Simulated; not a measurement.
# Ba2BiSbO6, PBEsol: a self-consistent calculation at fixed positions

Program: an electronic-structure code (development build), plane waves with its own PAW datasets. The cell is strained, with displaced atoms. It was generated, and needn't be a real material.

## Input

Lengths are in Å, energies in eV and positions fractional. Keys for the starting density, mixing and convergence are left out.

```yaml
crystal:
  lattice:
    - [2.966447, 1.742388, 4.995111]
    - [-3.058266, 1.713111, 5.061941]
    - [-0.071265, -3.541001, 5.058869]
  atoms:
    - { symbol: Ba, position: [0.295324, 0.260578, 0.212058] }
    - { symbol: Ba, position: [0.72821, 0.684248, 0.788259] }
    - { symbol: Bi, position: [0.995966, 0.075912, 0.969171] }
    - { symbol: Sb, position: [0.565511, 0.484536, 0.438828] }
    - { symbol: O, position: [0.759771, 0.731436, 0.196164] }
    - { symbol: O, position: [0.282334, 0.735885, 0.718221] }
    - { symbol: O, position: [0.652007, 0.224102, 0.80686] }
    - { symbol: O, position: [0.248752, 0.373776, 0.686396] }
    - { symbol: O, position: [0.752074, 0.224956, 0.324045] }
    - { symbol: O, position: [0.306853, 0.744957, 0.238652] }
kpoints:
  mp_grid: { grid: [4, 4, 4], shift: [0.5, 0.5, 0.5] }
magnetization:
  spin_polarized: false
scf:
  occupations: { method: fermi_dirac }
  lower_state_search: "off"
hamiltonian:
  pseudopotentials: { kind: paw }
  xc: pbesol
basis:
  ecutwfc: 420
```

## Result

- Free energy: -33740.8056 eV per cell, -3374.0806 eV per atom (its zero depends on the PAW datasets)
- Energy extrapolated to zero smearing: -33740.8055 eV per cell
- Valence electrons: 86
- k-points at the start of the run: 32
- Spin: not polarised

Electrons near each atom are the smooth valence density's integral over a sphere (radii in Å: Ba 1.40, Bi 1.40, Sb 1.40, O 0.95). The spheres may overlap, only waves up to 11 Å⁻¹ are summed, and the values aren't ionic charges.

| Atom | Electrons |
|---|---|
| Ba 1 | 7.40 |
| Ba 2 | 7.42 |
| Bi 3 | 12.67 |
| Sb 4 | 14.57 |
| O 5 | 5.66 |
| O 6 | 5.50 |
| O 7 | 5.63 |
| O 8 | 5.67 |
| O 9 | 5.91 |
| O 10 | 5.65 |

Long-wave Fourier components of the smooth valence density, as the integral over the cell of the density times exp(-iG·r), in electrons:

| h k l | d, Å | Re | Im |
|---|---|---|---|
| 1 1 1 | 5.037 | -8.06 | -3.47 |
| 0 0 1 | 4.992 | 1.77 | -2.08 |
| 0 1 0 | 4.944 | -8.03 | -4.98 |
| 1 0 0 | 4.923 | -7.89 | 4.36 |
| 0 1 1 | 4.362 | 18.7 | 0.19 |
| 1 1 0 | 4.299 | 20.0 | -3.38 |
| 1 0 1 | 4.262 | 19.7 | 4.10 |
| 1 1 2 | 3.087 | 14.4 | 9.85 |
| 1 2 1 | 3.078 | 14.2 | 1.23 |
| 1 0 -1 | 3.047 | 10.3 | -2.90 |
| 2 1 1 | 3.032 | 16.5 | -7.91 |
| 0 1 -1 | 3.022 | 14.1 | -1.08 |
| 1 -1 0 | 3.012 | 11.7 | 2.04 |
| 1 2 2 | 2.648 | -5.40 | -8.90 |

This state isn't known to be the ground state.
